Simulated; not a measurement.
# Re2Y2Al4, PBE: a self-consistent calculation at fixed positions

Program: an electronic-structure code (development build), plane waves with its own PAW datasets. The cell is a known structure type with other elements put in, at an estimated volume. It was generated, and needn't be a real material.

## Input

Lengths are in Å, energies in eV and positions fractional. Keys for the starting density, mixing and convergence are left out.

```yaml
crystal:
  lattice:
    - [3.95324, 0.0, 0.0]
    - [1.97662, -4.772984, 0.0]
    - [0.0, 0.0, -6.687675]
  atoms:
    - { symbol: Re, position: [0.78756, 0.42488, 0.75] }
    - { symbol: Re, position: [0.21244, 0.57512, 0.25] }
    - { symbol: "Y", position: [0.06858, 0.86284, 0.75] }
    - { symbol: "Y", position: [0.93142, 0.13716, 0.25] }
    - { symbol: Al, position: [0.35706, 0.28588, 0.95022] }
    - { symbol: Al, position: [0.64294, 0.71412, 0.45022] }
    - { symbol: Al, position: [0.64294, 0.71412, 0.04978] }
    - { symbol: Al, position: [0.35706, 0.28588, 0.54978] }
kpoints:
  mp_grid: { grid: [5, 4, 3], shift: [0.0, 0.5, 0.5] }
magnetization:
  spin_polarized: false
scf:
  occupations: { method: fermi_dirac }
  lower_state_search: "off"
hamiltonian:
  pseudopotentials: { kind: paw }
  xc: pbe
basis:
  ecutwfc: 420
```

## Result

- Free energy: -31582.6674 eV per cell, -3947.8334 eV per atom (its zero depends on the PAW datasets)
- Energy extrapolated to zero smearing: -31582.5803 eV per cell
- Valence electrons: 64
- k-points at the start of the run: 20
- Spin: not polarised

Electrons near each atom are the smooth valence density's integral over a sphere (radii in Å: Re 1.40, Y 1.40, Al 1.40). The spheres may overlap, only waves up to 11 Å⁻¹ are summed, and the values aren't ionic charges.

| Atom | Electrons |
|---|---|
| Re 1 | 14.25 |
| Re 2 | 14.25 |
| Y 3 | 9.26 |
| Y 4 | 9.26 |
| Al 5 | 2.79 |
| Al 6 | 2.79 |
| Al 7 | 2.79 |
| Al 8 | 2.79 |

Long-wave Fourier components of the smooth valence density, as its integral over the cell times exp(-iG·r), in electrons:

| h k l | d, Å | Re | Im |
|---|---|---|---|
| 0 1 0 | 4.773 | -12.2 | 0.00 |
| 0 1 1 | 3.885 | 0.53 | 0.00 |
| 0 1 -1 | 3.885 | -0.53 | 0.00 |
| 1 0 0 | 3.652 | 13.9 | 0.00 |
| 1 1 0 | 3.652 | 13.9 | 0.00 |
| 0 0 2 | 3.344 | -27.9 | 0.00 |
| 1 0 1 | 3.205 | -11.9 | 0.00 |
| 1 0 -1 | 3.205 | 11.9 | 0.00 |
| 1 1 1 | 3.205 | 11.9 | 0.00 |
| 1 1 -1 | 3.205 | -11.9 | 0.00 |
| 0 1 2 | 2.739 | 6.89 | 0.00 |
| 0 1 -2 | 2.739 | 6.89 | 0.00 |
| 1 2 0 | 2.479 | -5.60 | 0.00 |
| 1 -1 0 | 2.479 | -5.60 | 0.00 |

This state isn't known to be the ground state.
